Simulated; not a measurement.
# B4YP, a composed functional: a self-consistent calculation at fixed positions

Program: an electronic-structure code (development build), plane waves with its own PAW datasets. The cell is a known structure type with other elements put in, at an estimated volume. It was generated, and needn't be a real material.

## Input

Lengths are in Å, energies in eV and positions fractional. Keys for the starting density, mixing and convergence are left out.

```yaml
crystal:
  lattice:
    - [3.739038, 0.0, 0.0]
    - [-1.869519, 3.238103, 0.0]
    - [0.0, 0.0, 5.951902]
  atoms:
    - { symbol: B, position: [0.6667, 0.3333, 0.22249] }
    - { symbol: B, position: [0.6666, 0.3333, 0.77751] }
    - { symbol: B, position: [0.3333, 0.6667, 0.30839] }
    - { symbol: B, position: [0.3334, 0.6667, 0.69161] }
    - { symbol: "Y", position: [0.0, 0.0, 0.0] }
    - { symbol: P, position: [0.0, 0.0, 0.5] }
kpoints:
  mp_grid: { grid: [6, 6, 3], shift: [0.0, 0.0, 0.0] }
magnetization:
  spin_polarized: false
scf:
  occupations: { method: fermi_dirac }
  lower_state_search: "off"
hamiltonian:
  pseudopotentials: { kind: paw }
  xc: { exchange: b88, correlation: pbe }
basis:
  ecutwfc: 420
```

## Result

- Free energy: -5242.5522 eV per cell, -873.7587 eV per atom (its zero depends on the PAW datasets)
- Energy extrapolated to zero smearing: -5242.5308 eV per cell
- Valence electrons: 28
- k-points at the start of the run: 34
- Spin: not polarised

Electrons near each atom are the smooth valence density's integral over a sphere (radii in Å: B 1.15, Y 1.40, P 1.39). The spheres may overlap, only waves up to 11 Å⁻¹ are summed, and the values aren't ionic charges.

| Atom | Electrons |
|---|---|
| B 1 | 2.55 |
| B 2 | 2.55 |
| B 3 | 2.49 |
| B 4 | 2.49 |
| Y 5 | 9.16 |
| P 6 | 4.40 |

Long-wave Fourier components of the smooth valence density, as its integral over the cell times exp(-iG·r), in electrons:

| h k l | d, Å | Re | Im |
|---|---|---|---|
| 0 0 1 | 5.952 | 4.17 | 0.00 |
| 0 1 0 | 3.238 | 4.75 | -0.07 |
| 1 0 0 | 3.238 | 4.75 | 0.07 |
| 1 -1 0 | 3.238 | 4.75 | -0.07 |
| 0 0 2 | 2.976 | 2.51 | 0.00 |
| 0 1 1 | 2.844 | 3.60 | -1.16 |
| 0 1 -1 | 2.844 | 3.60 | -1.16 |
| 1 0 1 | 2.844 | 3.60 | 1.16 |
| 1 0 -1 | 2.844 | 3.60 | 1.16 |
| 1 -1 1 | 2.844 | 3.60 | -1.16 |
| 1 -1 -1 | 2.844 | 3.60 | -1.16 |
| 0 1 2 | 2.191 | 4.96 | 0.18 |
| 0 1 -2 | 2.191 | 4.96 | 0.18 |
| 1 0 2 | 2.191 | 4.96 | -0.18 |

This state isn't known to be the ground state.
